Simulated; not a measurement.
# SmSe2Cr2C, PBEsol: a self-consistent calculation at fixed positions

Program: an electronic-structure code (development build), plane waves with its own PAW datasets. The cell is a known structure type with other elements put in, at an estimated volume. It was generated, and needn't be a real material.

## Input

Lengths are in Å, energies in eV and positions fractional. Keys for the starting density, mixing and convergence are left out.

```yaml
crystal:
  lattice:
    - [4.307473, 0.0, 0.0]
    - [0.0, 4.307473, 0.0]
    - [0.0, 0.0, 5.673545]
  atoms:
    - { symbol: Sm, position: [0.0, 0.0, 0.0] }
    - { symbol: Se, position: [0.5, 0.5, 0.224] }
    - { symbol: Se, position: [0.5, 0.5, 0.776] }
    - { symbol: Cr, position: [0.0, 0.5, 0.5] }
    - { symbol: Cr, position: [0.5, 0.0, 0.5] }
    - { symbol: C, position: [0.0, 0.0, 0.5] }
kpoints:
  mp_grid: { grid: [4, 4, 3], shift: [0.0, 0.0, 0.5] }
magnetization:
  spin_polarized: false
scf:
  occupations: { method: fermi_dirac, width: 0.0166 }
  lower_state_search: "off"
hamiltonian:
  pseudopotentials: { kind: paw }
  xc: pbesol
basis:
  ecutwfc: 420
```

## Result

- Free energy: -25934.0510 eV per cell, -4322.3418 eV per atom (its zero depends on the PAW datasets)
- Energy extrapolated to zero smearing: -25934.0193 eV per cell
- Valence electrons: 80
- k-points at the start of the run: 12
- Spin: not polarised

Electrons near each atom are the smooth valence density's integral over a sphere (radii in Å: Sm 1.40, Se 1.40, Cr 1.40, C 1.06). The spheres may overlap, only waves up to 11 Å⁻¹ are summed, and the values aren't ionic charges.

| Atom | Electrons |
|---|---|
| Sm 1 | 13.62 |
| Se 2 | 15.13 |
| Se 3 | 15.13 |
| Cr 4 | 13.39 |
| Cr 5 | 13.39 |
| C 6 | 3.63 |

Long-wave Fourier components of the smooth valence density, as its integral over the cell times exp(-iG·r), in electrons:

| h k l | d, Å | Re | Im |
|---|---|---|---|
| 0 0 1 | 5.673 | -10.6 | 0.00 |
| 0 1 0 | 4.308 | -11.4 | 0.00 |
| 1 0 0 | 4.308 | -11.4 | 0.00 |
| 0 1 1 | 3.431 | 3.22 | 0.00 |
| 0 1 -1 | 3.431 | 3.22 | 0.00 |
| 1 0 1 | 3.431 | 3.22 | 0.00 |
| 1 0 -1 | 3.431 | 3.22 | 0.00 |
| 1 1 0 | 3.046 | 14.2 | 0.00 |
| 1 -1 0 | 3.046 | 14.2 | 0.00 |
| 0 0 2 | 2.837 | 8.45 | 0.00 |
| 1 1 1 | 2.684 | 26.2 | 0.00 |
| 1 1 -1 | 2.684 | 26.2 | 0.00 |
| 1 -1 1 | 2.684 | 26.2 | 0.00 |
| 1 -1 -1 | 2.684 | 26.2 | 0.00 |

This state isn't known to be the ground state.
